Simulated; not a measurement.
# Tl6As2S6, PBE: a self-consistent calculation at fixed positions

Program: an electronic-structure code (development build), plane waves with its own PAW datasets. The cell is strained, with displaced atoms. It was generated, and needn't be a real material.

## Input

Lengths are in Å, energies in eV and positions fractional. Keys for the starting density, mixing and convergence are left out.

```yaml
crystal:
  lattice:
    - [2.744646, 3.678635, 5.459378]
    - [-7.655969, 5.841041, 0.00933]
    - [-1.634757, -2.177556, 5.419629]
  atoms:
    - { symbol: Tl, position: [0.000402, 0.990298, 0.630389] }
    - { symbol: Tl, position: [0.485273, 0.508008, 0.130136] }
    - { symbol: Tl, position: [0.809053, 0.20993, 0.173484] }
    - { symbol: Tl, position: [0.302906, 0.698913, 0.694679] }
    - { symbol: Tl, position: [0.302998, 0.312231, 0.682628] }
    - { symbol: Tl, position: [0.805704, 0.811607, 0.199915] }
    - { symbol: As, position: [0.443825, 0.999517, 0.969441] }
    - { symbol: As, position: [0.939862, 0.506486, 0.498523] }
    - { symbol: S, position: [0.446391, 0.003833, 0.627905] }
    - { symbol: S, position: [0.934585, 0.50916, 0.120444] }
    - { symbol: S, position: [0.243029, 0.177231, 0.195077] }
    - { symbol: S, position: [0.746856, 0.669116, 0.667309] }
    - { symbol: S, position: [0.736782, 0.327306, 0.686653] }
    - { symbol: S, position: [0.25072, 0.834997, 0.186105] }
kpoints:
  mp_grid: { grid: [3, 2, 3], shift: [0.5, 0.0, 0.5] }
magnetization:
  spin_polarized: false
scf:
  occupations: { method: fermi_dirac }
  lower_state_search: "off"
hamiltonian:
  pseudopotentials: { kind: paw }
  xc: pbe
basis:
  ecutwfc: 420
```

## Result

- Free energy: -83793.0254 eV per cell, -5985.2161 eV per atom (its zero depends on the PAW datasets)
- Energy extrapolated to zero smearing: -83793.0228 eV per cell
- Valence electrons: 144
- k-points at the start of the run: 10
- Spin: not polarised

Electrons near each atom are the smooth valence density's integral over a sphere (radii in Å: Tl 1.40, As 1.40, S 1.32). The spheres may overlap, only waves up to 11 Å⁻¹ are summed, and the values aren't ionic charges.

| Atom | Electrons |
|---|---|
| Tl 1 | 11.16 |
| Tl 2 | 11.15 |
| Tl 3 | 11.15 |
| Tl 4 | 11.16 |
| Tl 5 | 11.15 |
| Tl 6 | 11.16 |
| As 7 | 14.47 |
| As 8 | 14.37 |
| S 9 | 5.45 |
| S 10 | 5.26 |
| S 11 | 5.24 |
| S 12 | 5.47 |
| S 13 | 5.27 |
| S 14 | 5.34 |

Long-wave Fourier components of the smooth valence density, as its integral over the cell times exp(-iG·r), in electrons:

| h k l | d, Å | Re | Im |
|---|---|---|---|
| 0 1 0 | 9.629 | -0.83 | 1.63 |
| 1 0 0 | 6.552 | 0.07 | -0.59 |
| 0 0 1 | 5.572 | -0.53 | 2.27 |
| 1 1 0 | 5.441 | -7.15 | -7.17 |
| 1 0 1 | 5.434 | -4.84 | -7.09 |
| 1 -1 0 | 5.393 | -7.50 | -8.26 |
| 0 1 -1 | 4.835 | 13.4 | -4.88 |
| 0 2 0 | 4.815 | 13.1 | 1.98 |
| 0 1 1 | 4.810 | 13.3 | 1.76 |
| 1 1 1 | 4.736 | 2.03 | -2.21 |
| 1 -1 1 | 4.729 | -1.23 | -0.47 |
| 1 2 0 | 3.897 | -0.83 | -0.14 |
| 1 -2 0 | 3.862 | -0.63 | -1.48 |
| 0 2 -1 | 3.654 | -0.13 | -3.38 |

This state isn't known to be the ground state.
